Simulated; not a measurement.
# PdCd2Na3O6, r2SCAN: a self-consistent calculation at fixed positions

Program: an electronic-structure code (development build), plane waves with its own PAW datasets. The cell is a known structure type with other elements put in, then strained and with its atoms displaced. It was generated, and needn't be a real material.

## Input

Lengths are in Å, energies in eV and positions fractional. Keys for the starting density, mixing and convergence are left out.

```yaml
crystal:
  lattice:
    - [2.768294, 4.777321, 0.007193]
    - [2.772969, -4.780027, -0.014486]
    - [1.906249, -0.012778, -5.234224]
  atoms:
    - { symbol: Pd, position: [0.041305, 0.001277, 0.013633] }
    - { symbol: Cd, position: [0.612665, 0.254047, 0.024853] }
    - { symbol: Cd, position: [0.382498, 0.668928, 0.000333] }
    - { symbol: Na, position: [0.546369, 0.427286, 0.478587] }
    - { symbol: Na, position: [0.863436, 0.201864, 0.494375] }
    - { symbol: Na, position: [0.184373, 0.846279, 0.480779] }
    - { symbol: O, position: [0.607977, 0.923426, 0.25799] }
    - { symbol: O, position: [0.100663, 0.393298, 0.787944] }
    - { symbol: O, position: [0.37027, 0.088421, 0.741597] }
    - { symbol: O, position: [0.916715, 0.606521, 0.273523] }
    - { symbol: O, position: [0.785689, 0.755486, 0.838027] }
    - { symbol: O, position: [0.225962, 0.215306, 0.2339] }
kpoints:
  mp_grid: { grid: [4, 4, 4], shift: [0.5, 0.0, 0.5] }
magnetization:
  spin_polarized: false
scf:
  occupations: { method: fermi_dirac }
  lower_state_search: "off"
hamiltonian:
  pseudopotentials: { kind: paw }
  xc: r2scan
basis:
  ecutwfc: 500
```

## Result

- Free energy: -31394.3888 eV per cell, -2616.1991 eV per atom (its zero depends on the PAW datasets)
- Energy extrapolated to zero smearing: -31394.2845 eV per cell
- Valence electrons: 121
- k-points at the start of the run: 32
- Spin: not polarised

Electrons near each atom are the smooth valence density's integral over a sphere (radii in Å: Pd 1.40, Cd 1.40, Na 1.40, O 0.95). The spheres may overlap, only waves up to 11 Å⁻¹ are summed, and the values aren't ionic charges.

| Atom | Electrons |
|---|---|
| Pd 1 | 17.79 |
| Cd 2 | 18.99 |
| Cd 3 | 18.90 |
| Na 4 | 9.49 |
| Na 5 | 8.57 |
| Na 6 | 8.82 |
| O 7 | 5.64 |
| O 8 | 5.55 |
| O 9 | 5.72 |
| O 10 | 5.66 |
| O 11 | 5.67 |
| O 12 | 5.75 |

Long-wave Fourier components of the smooth valence density, as its integral over the cell times exp(-iG·r), in electrons:

| h k l | d, Å | Re | Im |
|---|---|---|---|
| 0 0 1 | 5.232 | 29.0 | -7.25 |
| 1 -1 0 | 4.779 | 1.45 | -7.20 |
| 1 0 0 | 4.572 | -6.80 | -4.25 |
| 0 1 0 | 4.569 | 8.00 | -6.76 |
| 0 1 1 | 4.116 | 4.84 | 1.47 |
| 1 0 1 | 4.105 | -5.48 | -2.41 |
| 1 -1 -1 | 3.536 | 7.64 | 4.92 |
| 1 -1 1 | 3.520 | 2.53 | 7.02 |
| 1 0 -1 | 3.023 | -12.2 | -4.52 |
| 0 1 -1 | 3.017 | 4.36 | 4.53 |
| 1 1 1 | 2.734 | 10.9 | 2.03 |
| 2 -1 0 | 2.718 | 16.5 | -3.82 |
| 1 -2 0 | 2.716 | 16.8 | -9.25 |
| 0 1 2 | 2.642 | -6.72 | -7.06 |

This state isn't known to be the ground state.
